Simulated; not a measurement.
# Co5Lu, PBE: a self-consistent calculation at fixed positions

Program: an electronic-structure code (development build), plane waves with its own PAW datasets. The cell is a known structure type with other elements put in, at an estimated volume. It was generated, and needn't be a real material.

## Input

Lengths are in Å, energies in eV and positions fractional. Keys for the starting density, mixing and convergence are left out.

```yaml
crystal:
  lattice:
    - [2.460237, 4.261251, 0.0]
    - [-2.460237, 4.261251, 0.0]
    - [0.0, 0.0, 4.003813]
  atoms:
    - { symbol: Co, position: [0.3333, 0.3334, 0.0] }
    - { symbol: Co, position: [0.6666, 0.6667, 0.0] }
    - { symbol: Lu, position: [0.0, 0.0, 0.0] }
    - { symbol: Co, position: [0.5, 0.5, 0.5] }
    - { symbol: Co, position: [0.5, 0.0, 0.5] }
    - { symbol: Co, position: [0.0, 0.5, 0.5] }
kpoints:
  mp_grid: { grid: [4, 4, 5], shift: [0.0, 0.0, 0.0] }
magnetization:
  spin_polarized: false
scf:
  occupations: { method: fermi_dirac }
  lower_state_search: "off"
hamiltonian:
  pseudopotentials: { kind: paw }
  xc: pbe
basis:
  ecutwfc: 420
```

## Result

- Free energy: -40363.1415 eV per cell, -6727.1902 eV per atom (its zero depends on the PAW datasets)
- Energy extrapolated to zero smearing: -40362.8885 eV per cell
- Valence electrons: 110
- k-points at the start of the run: 21
- Spin: not polarised

Electrons near each atom are the smooth valence density's integral over a sphere (radii in Å: Co 1.39, Lu 1.40). The spheres may overlap, only waves up to 11 Å⁻¹ are summed, and the values aren't ionic charges.

| Atom | Electrons |
|---|---|
| Co 1 | 16.88 |
| Co 2 | 16.88 |
| Lu 3 | 22.88 |
| Co 4 | 16.88 |
| Co 5 | 16.88 |
| Co 6 | 16.88 |

Long-wave Fourier components of the smooth valence density, as its integral over the cell times exp(-iG·r), in electrons:

| h k l | d, Å | Re | Im |
|---|---|---|---|
| 0 1 0 | 4.261 | -8.74 | 0.00 |
| 1 0 0 | 4.261 | -8.74 | 0.00 |
| 1 1 0 | 4.261 | -8.73 | 0.00 |
| 0 0 1 | 4.004 | 5.62 | 0.00 |
| 0 1 1 | 2.918 | 16.9 | 0.00 |
| 0 1 -1 | 2.918 | 16.9 | 0.00 |
| 1 0 1 | 2.918 | 16.9 | 0.00 |
| 1 0 -1 | 2.918 | 16.9 | 0.00 |
| 1 1 1 | 2.918 | 16.9 | 0.00 |
| 1 1 -1 | 2.918 | 16.9 | 0.00 |
| 1 -1 0 | 2.460 | 26.1 | 0.01 |
| 1 2 0 | 2.460 | 26.1 | -0.01 |
| 2 1 0 | 2.460 | 26.1 | 0.01 |
| 0 2 0 | 2.131 | 33.4 | 0.01 |

This state isn't known to be the ground state.
